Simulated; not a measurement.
# Sb2Sr2Cu2, PBE with spin-orbit coupling: a self-consistent calculation at fixed positions

Program: an electronic-structure code (development build), plane waves with its own PAW datasets. The cell is a known structure type with other elements put in, at an estimated volume. It was generated, and needn't be a real material.

## Input

Lengths are in Å, energies in eV and positions fractional. Keys for the starting density, mixing and convergence are left out.

```yaml
crystal:
  lattice:
    - [4.535499, 0.0, 0.0]
    - [-2.26775, 3.927862, 0.0]
    - [0.0, 0.0, 8.466128]
  atoms:
    - { symbol: Sb, position: [0.3333, 0.6667, 0.25] }
    - { symbol: Sb, position: [0.6666, 0.3333, 0.75] }
    - { symbol: Sr, position: [0.0, 0.0, 0.0] }
    - { symbol: Sr, position: [0.0, 0.0, 0.5] }
    - { symbol: Cu, position: [0.3333, 0.6667, 0.75] }
    - { symbol: Cu, position: [0.6666, 0.3333, 0.25] }
kpoints:
  mp_grid: { grid: [5, 5, 2], shift: [0.0, 0.0, 0.0] }
magnetization:
  noncollinear: true
  spin_orbit: true
scf:
  occupations: { method: fermi_dirac }
hamiltonian:
  pseudopotentials: { kind: paw_fr }
  xc: pbe
basis:
  ecutwfc: 420
```

## Result

- Free energy: -33318.6969 eV per cell, -5553.1161 eV per atom (its zero depends on the PAW datasets)
- Energy extrapolated to zero smearing: -33318.6842 eV per cell
- Valence electrons: 88
- k-points at the start of the run: 18
- Spin: spinor wavefunctions, with every site's spin moment under 0.01 μB

Electrons near each atom are the smooth valence density's integral over a sphere (radii in Å: Sb 1.40, Sr 1.40, Cu 1.40). The spheres may overlap, only waves up to 11 Å⁻¹ are summed, and the values aren't ionic charges.

| Atom | Electrons |
|---|---|
| Sb 1 | 13.34 |
| Sb 2 | 13.34 |
| Sr 3 | 8.02 |
| Sr 4 | 8.02 |
| Cu 5 | 18.49 |
| Cu 6 | 18.49 |

Long-wave Fourier components of the smooth valence density, as the integral over the cell of the density times exp(-iG·r), in electrons:

| h k l | d, Å | Re | Im |
|---|---|---|---|
| 0 0 2 | 4.233 | -42.6 | 0.00 |
| 0 1 0 | 3.928 | -14.9 | 0.00 |
| 1 0 0 | 3.928 | -14.9 | -0.01 |
| 1 -1 0 | 3.928 | -14.9 | -0.01 |
| 0 1 1 | 3.563 | -9.41 | 0.00 |
| 0 1 -1 | 3.563 | 9.41 | 0.00 |
| 1 0 1 | 3.563 | 9.41 | 0.00 |
| 1 0 -1 | 3.563 | -9.41 | 0.00 |
| 1 -1 1 | 3.563 | -9.41 | 0.00 |
| 1 -1 -1 | 3.563 | 9.41 | 0.00 |
| 0 1 2 | 2.879 | 31.6 | 0.00 |
| 0 1 -2 | 2.879 | 31.6 | 0.00 |
| 1 0 2 | 2.879 | 31.6 | 0.01 |
| 1 0 -2 | 2.879 | 31.6 | 0.01 |

This state isn't known to be the ground state.
